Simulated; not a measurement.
# O3Cu2Sr, r2SCAN: a self-consistent calculation at fixed positions

Program: an electronic-structure code (development build), plane waves with its own PAW datasets. The cell is strained, with displaced atoms. It was generated, and needn't be a real material.

## Input

Lengths are in Å, energies in eV and positions fractional. Keys for the starting density, mixing and convergence are left out.

```yaml
crystal:
  lattice:
    - [3.866475, -0.105456, -0.058437]
    - [2.088323, -6.05567, -0.022198]
    - [0.051916, 0.004241, -3.485134]
  atoms:
    - { symbol: O, position: [0.495704, 0.980236, 0.011941] }
    - { symbol: Cu, position: [0.308963, 0.330747, 0.023599] }
    - { symbol: Cu, position: [0.653255, 0.675231, 0.991291] }
    - { symbol: O, position: [0.172306, 0.650363, 0.014822] }
    - { symbol: O, position: [0.848346, 0.328395, 0.984663] }
    - { symbol: Sr, position: [0.011977, 0.986079, 0.528814] }
kpoints:
  mp_grid: { grid: [5, 3, 5], shift: [0.0, 0.0, 0.5] }
magnetization:
  spin_polarized: true
scf:
  occupations: { method: gaussian, width: 0.0535 }
hamiltonian:
  pseudopotentials: { kind: paw }
  xc: r2scan
total_charge: -1
basis:
  ecutwfc: 500
```

## Result

- Free energy: -18513.9849 eV per cell, -3085.6641 eV per atom (its zero depends on the PAW datasets)
- Energy extrapolated to zero smearing: -18513.9841 eV per cell
- Valence electrons: 67
- k-points at the start of the run: 38
- Spin: collinear
- Total spin moment of the cell: about 0.2 μB

Electrons near each atom are the smooth valence density's integral over a sphere (radii in Å: O 0.95, Cu 1.40, Sr 1.40). The spheres may overlap, only waves up to 11 Å⁻¹ are summed, and the values aren't ionic charges. The spin moments are the program's own, from other spheres that don't overlap.

| Atom | Electrons | Spin moment, μB |
|---|---|---|
| O 1 | 5.77 | 0.02 |
| Cu 2 | 19.29 | 0.08 |
| Cu 3 | 19.38 | 0.05 |
| O 4 | 5.76 | 0.03 |
| O 5 | 5.76 | 0.02 |
| Sr 6 | 8.18 | 0.00 |

Long-wave Fourier components of the smooth valence density, as its integral over the cell times exp(-iG·r), in electrons:

| h k l | d, Å | Re | Im |
|---|---|---|---|
| 0 1 0 | 5.997 | -9.04 | 1.28 |
| 1 1 0 | 3.734 | -12.2 | -2.45 |
| 1 0 0 | 3.620 | -8.68 | -2.65 |
| 0 0 1 | 3.484 | 40.1 | -0.80 |
| 0 1 -1 | 3.017 | -16.5 | -1.00 |
| 0 1 1 | 3.008 | -20.2 | 1.44 |
| 0 2 0 | 2.998 | -11.2 | 2.03 |
| 1 2 0 | 2.854 | 19.5 | 0.93 |
| 1 -1 0 | 2.706 | 18.9 | 4.66 |
| 1 1 1 | 2.584 | -16.3 | -0.32 |
| 1 0 1 | 2.548 | -19.0 | -0.17 |
| 1 1 -1 | 2.512 | -21.5 | -4.07 |
| 1 0 -1 | 2.474 | -12.6 | -2.73 |
| 0 2 -1 | 2.277 | -18.1 | -0.43 |

This state isn't known to be the ground state.
